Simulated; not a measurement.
# Ge2Li2FAl, r2SCAN: a self-consistent calculation at fixed positions

Program: an electronic-structure code (development build), plane waves with its own PAW datasets. The cell is a crystal's, with a point defect. It was generated, and needn't be a real material.

## Input

Lengths are in Å, energies in eV and positions fractional. Keys for the starting density, mixing and convergence are left out.

```yaml
crystal:
  lattice:
    - [-3.04251, 5.725161, 3.063501]
    - [3.091683, 0.031919, 3.048835]
    - [2.966227, 2.745752, 0.157375]
  atoms:
    - { symbol: Ge, position: [0.230204, 0.684356, 0.526024] }
    - { symbol: Ge, position: [0.750422, 0.224496, 0.546401] }
    - { symbol: Li, position: [0.390654, 0.138712, 0.741015] }
    - { symbol: Li, position: [0.86112, 0.601353, 0.773447] }
    - { symbol: F, position: [0.131426, 0.379605, 0.250578] }
    - { symbol: Al, position: [0.635602, 0.852952, 0.214437] }
kpoints:
  mp_grid: { grid: [3, 5, 6], shift: [0.5, 0.0, 0.0] }
magnetization:
  spin_polarized: false
scf:
  occupations: { method: fermi_dirac }
  lower_state_search: "off"
hamiltonian:
  pseudopotentials: { kind: paw }
  xc: r2scan
total_charge: -1
basis:
  ecutwfc: 500
```

## Result

- Free energy: -10358.1268 eV per cell, -1726.3545 eV per atom (its zero depends on the PAW datasets)
- Energy extrapolated to zero smearing: -10358.0855 eV per cell
- Valence electrons: 45
- k-points at the start of the run: 46
- Spin: not polarised

Electrons near each atom are the smooth valence density's integral over a sphere (radii in Å: Ge 1.40, Li 1.40, F 0.96, Al 1.40). The spheres may overlap, only waves up to 11 Å⁻¹ are summed, and the values aren't ionic charges.

| Atom | Electrons |
|---|---|
| Ge 1 | 12.81 |
| Ge 2 | 13.41 |
| Li 3 | 3.04 |
| Li 4 | 3.07 |
| F 5 | 6.68 |
| Al 6 | 2.39 |

Long-wave Fourier components of the smooth valence density, as its integral over the cell times exp(-iG·r), in electrons:

| h k l | d, Å | Re | Im |
|---|---|---|---|
| 1 0 0 | 6.852 | 4.39 | -2.76 |
| 0 1 1 | 3.634 | 0.94 | 4.20 |
| 0 1 0 | 3.564 | -6.59 | -4.63 |
| 1 1 1 | 3.454 | -20.2 | 0.22 |
| 2 0 0 | 3.426 | -20.9 | -5.20 |
| 1 -1 0 | 3.401 | -20.1 | 7.26 |
| 1 0 1 | 3.312 | -6.47 | -2.92 |
| 0 0 1 | 3.217 | -19.3 | 2.07 |
| 1 -1 -1 | 3.012 | 9.70 | 0.30 |
| 1 1 0 | 2.967 | 8.31 | 6.76 |
| 2 0 1 | 2.792 | 9.01 | -1.28 |
| 2 1 1 | 2.727 | -1.09 | 2.38 |
| 2 -1 0 | 2.704 | 3.79 | 3.24 |
| 1 0 -1 | 2.629 | 4.10 | 3.90 |

This state isn't known to be the ground state.
